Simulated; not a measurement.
# Pb4Cr2O10, r2SCAN: a self-consistent calculation at fixed positions

Program: an electronic-structure code (development build), plane waves with its own PAW datasets. The cell matches entry 9000199 of the Crystallography Open Database, at 0.968 times its volume per atom.

## Input

Lengths are in Å, energies in eV and positions fractional. Keys for the starting density, mixing and convergence are left out.

```yaml
crystal:
  lattice:
    - [6.92398383, 2.80648584, 0.0]
    - [6.92398383, -2.80648584, 0.0]
    - [3.00780113, 0.0, -6.38611773]
  atoms:
    - { symbol: Pb, position: [0.4794, 0.4794, 0.7672] }
    - { symbol: Pb, position: [0.5206, 0.5206, 0.2328] }
    - { symbol: Pb, position: [0.8569, 0.8569, 0.613] }
    - { symbol: Pb, position: [0.1431, 0.1431, 0.387] }
    - { symbol: Cr, position: [0.1693, 0.1693, 0.8407] }
    - { symbol: Cr, position: [0.8307, 0.8307, 0.1593] }
    - { symbol: O, position: [0.093, 0.093, 0.1016] }
    - { symbol: O, position: [0.907, 0.907, 0.8984] }
    - { symbol: O, position: [0.2989, 0.2989, 0.7995] }
    - { symbol: O, position: [0.7011, 0.7011, 0.2005] }
    - { symbol: O, position: [0.3793, 0.9103, 0.7338] }
    - { symbol: O, position: [0.0897, 0.6207, 0.2662] }
    - { symbol: O, position: [0.6207, 0.0897, 0.2662] }
    - { symbol: O, position: [0.9103, 0.3793, 0.7338] }
    - { symbol: O, position: [0.7413, 0.2587, 0.5] }
    - { symbol: O, position: [0.2587, 0.7413, 0.5] }
kpoints:
  mp_grid: { grid: [4, 4, 3], shift: [0.0, 0.0, 0.5] }
magnetization:
  spin_polarized: false
scf:
  occupations: { method: fermi_dirac }
  lower_state_search: "off"
hamiltonian:
  pseudopotentials: { kind: paw }
  xc: r2scan
basis:
  ecutwfc: 500
```

## Result

- Free energy: -60135.1356 eV per cell, -3758.4460 eV per atom (its zero depends on the PAW datasets)
- Energy extrapolated to zero smearing: -60135.1354 eV per cell
- Valence electrons: 144
- k-points at the start of the run: 17
- Spin: not polarised

Electrons near each atom are the smooth valence density's integral over a sphere (radii in Å: Pb 1.40, Cr 1.40, O 0.95). The spheres may overlap, only waves up to 11 Å⁻¹ are summed, and the values aren't ionic charges.

| Atom | Electrons |
|---|---|
| Pb 1 | 11.92 |
| Pb 2 | 11.92 |
| Pb 3 | 11.86 |
| Pb 4 | 11.86 |
| Cr 5 | 16.70 |
| Cr 6 | 16.70 |
| O 7 | 5.69 |
| O 8 | 5.69 |
| O 9 | 5.68 |
| O 10 | 5.68 |
| O 11 | 5.72 |
| O 12 | 5.72 |
| O 13 | 5.72 |
| O 14 | 5.72 |
| O 15 | 5.72 |
| O 16 | 5.72 |

Long-wave Fourier components of the smooth valence density, as its integral over the cell times exp(-iG·r), in electrons:

| h k l | d, Å | Re | Im |
|---|---|---|---|
| 0 0 1 | 6.386 | -2.97 | 0.00 |
| 1 1 0 | 6.264 | 5.29 | 0.00 |
| 1 1 1 | 5.902 | -4.22 | 0.00 |
| 0 1 0 | 5.122 | 9.85 | 0.00 |
| 1 0 0 | 5.122 | 9.85 | 0.00 |
| 0 1 1 | 4.386 | 17.1 | 0.00 |
| 1 0 1 | 4.386 | 17.1 | 0.00 |
| 1 1 -1 | 3.745 | -16.7 | 0.00 |
| 0 1 -1 | 3.694 | -14.4 | 0.00 |
| 1 0 -1 | 3.694 | -14.4 | 0.00 |
| 1 1 2 | 3.514 | 25.3 | 0.00 |
| 1 2 1 | 3.500 | -8.77 | 0.00 |
| 2 1 1 | 3.500 | -8.77 | 0.00 |
| 2 2 1 | 3.453 | -27.2 | 0.00 |

This state isn't known to be the ground state.
